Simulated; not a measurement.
# NBa2HAu8Mg4Ga4, r2SCAN: a self-consistent calculation at fixed positions

Program: an electronic-structure code (development build), plane waves with its own PAW datasets. The cell is a stack of two films. It was generated, and needn't be a real material.

## Input

Lengths are in Å, energies in eV and positions fractional. Keys for the starting density, mixing and convergence are left out.

```yaml
crystal:
  lattice:
    - [4.109878, 0.04063, -0.161905]
    - [-0.075958, -8.032482, 0.082947]
    - [-0.47492, -0.130146, 12.32936]
  atoms:
    - { symbol: "N", position: [0.797645, 0.723101, 0.055736] }
    - { symbol: Ba, position: [0.325943, 0.858985, 0.175653] }
    - { symbol: Ba, position: [0.814617, 0.400302, 0.17125] }
    - { symbol: H, position: [0.284091, 0.204763, 0.05404] }
    - { symbol: Au, position: [0.458541, 0.029958, 0.324621] }
    - { symbol: Au, position: [0.975961, 0.033594, 0.681827] }
    - { symbol: Au, position: [0.000308, 0.52689, 0.444727] }
    - { symbol: Au, position: [0.523707, 0.553311, 0.777167] }
    - { symbol: Au, position: [0.516883, 0.358069, 0.328471] }
    - { symbol: Au, position: [0.977328, 0.34806, 0.665067] }
    - { symbol: Au, position: [0.993886, 0.848047, 0.445906] }
    - { symbol: Au, position: [0.49163, 0.874333, 0.782685] }
    - { symbol: Mg, position: [0.001539, 0.189671, 0.436189] }
    - { symbol: Mg, position: [0.494121, 0.183605, 0.785424] }
    - { symbol: Mg, position: [0.507971, 0.68843, 0.32168] }
    - { symbol: Mg, position: [0.009112, 0.703762, 0.663325] }
    - { symbol: Ga, position: [0.506163, 0.942115, 0.558862] }
    - { symbol: Ga, position: [0.017808, 0.952389, 0.919206] }
    - { symbol: Ga, position: [0.48711, 0.467738, 0.55691] }
    - { symbol: Ga, position: [0.984422, 0.452829, 0.892485] }
kpoints:
  mp_grid: { grid: [5, 3, 2], shift: [0.0, 0.0, 0.0] }
magnetization:
  spin_polarized: false
scf:
  occupations: { method: fermi_dirac }
  lower_state_search: "off"
hamiltonian:
  pseudopotentials: { kind: paw }
  xc: r2scan
basis:
  ecutwfc: 500
```

## Result

- Free energy: -140500.1190 eV per cell, -7025.0059 eV per atom (its zero depends on the PAW datasets)
- Energy extrapolated to zero smearing: -140500.0054 eV per cell
- Valence electrons: 270
- k-points at the start of the run: 16
- Spin: not polarised

Electrons near each atom are the smooth valence density's integral over a sphere (radii in Å: N 1.02, Ba 1.40, H 0.66, Au 1.40, Mg 1.40, Ga 1.40). The spheres may overlap, only waves up to 11 Å⁻¹ are summed, and the values aren't ionic charges.

| Atom | Electrons |
|---|---|
| N 1 | 4.41 |
| Ba 2 | 7.77 |
| Ba 3 | 7.61 |
| H 4 | 0.56 |
| Au 5 | 18.23 |
| Au 6 | 18.18 |
| Au 7 | 18.16 |
| Au 8 | 18.03 |
| Au 9 | 18.29 |
| Au 10 | 18.08 |
| Au 11 | 18.08 |
| Au 12 | 18.10 |
| Mg 13 | 9.04 |
| Mg 14 | 9.07 |
| Mg 15 | 9.38 |
| Mg 16 | 9.08 |
| Ga 17 | 12.13 |
| Ga 18 | 11.67 |
| Ga 19 | 12.21 |
| Ga 20 | 11.80 |

Long-wave Fourier components of the smooth valence density, as its integral over the cell times exp(-iG·r), in electrons:

| h k l | d, Å | Re | Im |
|---|---|---|---|
| 0 0 1 | 12.299 | -66.4 | 33.6 |
| 0 1 0 | 8.030 | 0.31 | 8.35 |
| 0 1 1 | 6.786 | -1.10 | 6.79 |
| 0 1 -1 | 6.664 | 6.46 | 2.14 |
| 0 0 2 | 6.150 | -33.0 | 33.1 |
| 0 1 2 | 4.930 | -7.89 | 10.2 |
| 0 1 -2 | 4.837 | -2.98 | 11.5 |
| 1 0 0 | 4.100 | 1.02 | 6.26 |
| 0 0 3 | 4.100 | 13.4 | -25.6 |
| 0 2 0 | 4.015 | 45.4 | 40.2 |
| 1 0 -1 | 3.983 | -0.43 | -17.4 |
| 0 2 1 | 3.839 | -10.8 | 14.5 |
| 1 0 1 | 3.802 | -9.20 | 21.0 |
| 0 2 -1 | 3.795 | -8.67 | -24.3 |

This state isn't known to be the ground state.
